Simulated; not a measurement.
# Br6Rh2, PBE: a self-consistent calculation at fixed positions

Program: an electronic-structure code (development build), plane waves with its own PAW datasets. The cell is a known structure type with other elements put in, then strained and with its atoms displaced. It was generated, and needn't be a real material.

## Input

Lengths are in Å, energies in eV and positions fractional. Keys for the starting density, mixing and convergence are left out.

```yaml
crystal:
  lattice:
    - [3.068943, 5.414789, -0.016389]
    - [3.132973, -5.451777, -0.048656]
    - [2.129284, -0.030167, -6.029175]
  atoms:
    - { symbol: Br, position: [0.221428, 0.225532, 0.790964] }
    - { symbol: Br, position: [0.776773, 0.764008, 0.206342] }
    - { symbol: Br, position: [0.431119, 0.068995, 0.243448] }
    - { symbol: Br, position: [0.917069, 0.576589, 0.771076] }
    - { symbol: Br, position: [0.589465, 0.924509, 0.773282] }
    - { symbol: Br, position: [0.070391, 0.410927, 0.221864] }
    - { symbol: Rh, position: [0.193338, 0.850626, 0.000114] }
    - { symbol: Rh, position: [0.832925, 0.165065, 0.001279] }
kpoints:
  mp_grid: { grid: [4, 4, 3], shift: [0.5, 0.5, 0.5] }
magnetization:
  spin_polarized: false
scf:
  occupations: { method: fermi_dirac }
  lower_state_search: "off"
hamiltonian:
  pseudopotentials: { kind: paw }
  xc: pbe
basis:
  ecutwfc: 420
```

## Result

- Free energy: -29507.7221 eV per cell, -3688.4653 eV per atom (its zero depends on the PAW datasets)
- Energy extrapolated to zero smearing: -29507.7206 eV per cell
- Valence electrons: 76
- k-points at the start of the run: 24
- Spin: not polarised

Electrons near each atom are the smooth valence density's integral over a sphere (radii in Å: Br 1.40, Rh 1.40). The spheres may overlap, only waves up to 11 Å⁻¹ are summed, and the values aren't ionic charges.

| Atom | Electrons |
|---|---|
| Br 1 | 6.23 |
| Br 2 | 6.16 |
| Br 3 | 6.16 |
| Br 4 | 6.08 |
| Br 5 | 6.19 |
| Br 6 | 6.16 |
| Rh 7 | 16.41 |
| Rh 8 | 16.55 |

Long-wave Fourier components of the smooth valence density, as the integral over the cell of the density times exp(-iG·r), in electrons:

| h k l | d, Å | Re | Im |
|---|---|---|---|
| 0 0 1 | 6.006 | 35.5 | -0.12 |
| 1 -1 0 | 5.433 | -16.4 | 0.74 |
| 0 1 0 | 5.154 | 17.2 | -0.89 |
| 1 0 0 | 5.115 | 13.9 | -0.04 |
| 0 1 1 | 4.684 | 15.1 | -0.69 |
| 1 0 1 | 4.636 | 12.8 | -0.46 |
| 1 -1 -1 | 4.041 | -12.1 | 0.27 |
| 1 -1 1 | 4.018 | -12.4 | 1.58 |
| 0 1 -1 | 3.427 | 12.6 | -0.44 |
| 1 0 -1 | 3.423 | 10.3 | -0.70 |
| 1 -2 0 | 3.089 | -22.1 | -0.26 |
| 1 1 1 | 3.066 | 19.6 | -2.93 |
| 2 -1 0 | 3.063 | -19.9 | 2.32 |
| 0 1 2 | 3.029 | 12.2 | 0.24 |

This state isn't known to be the ground state.
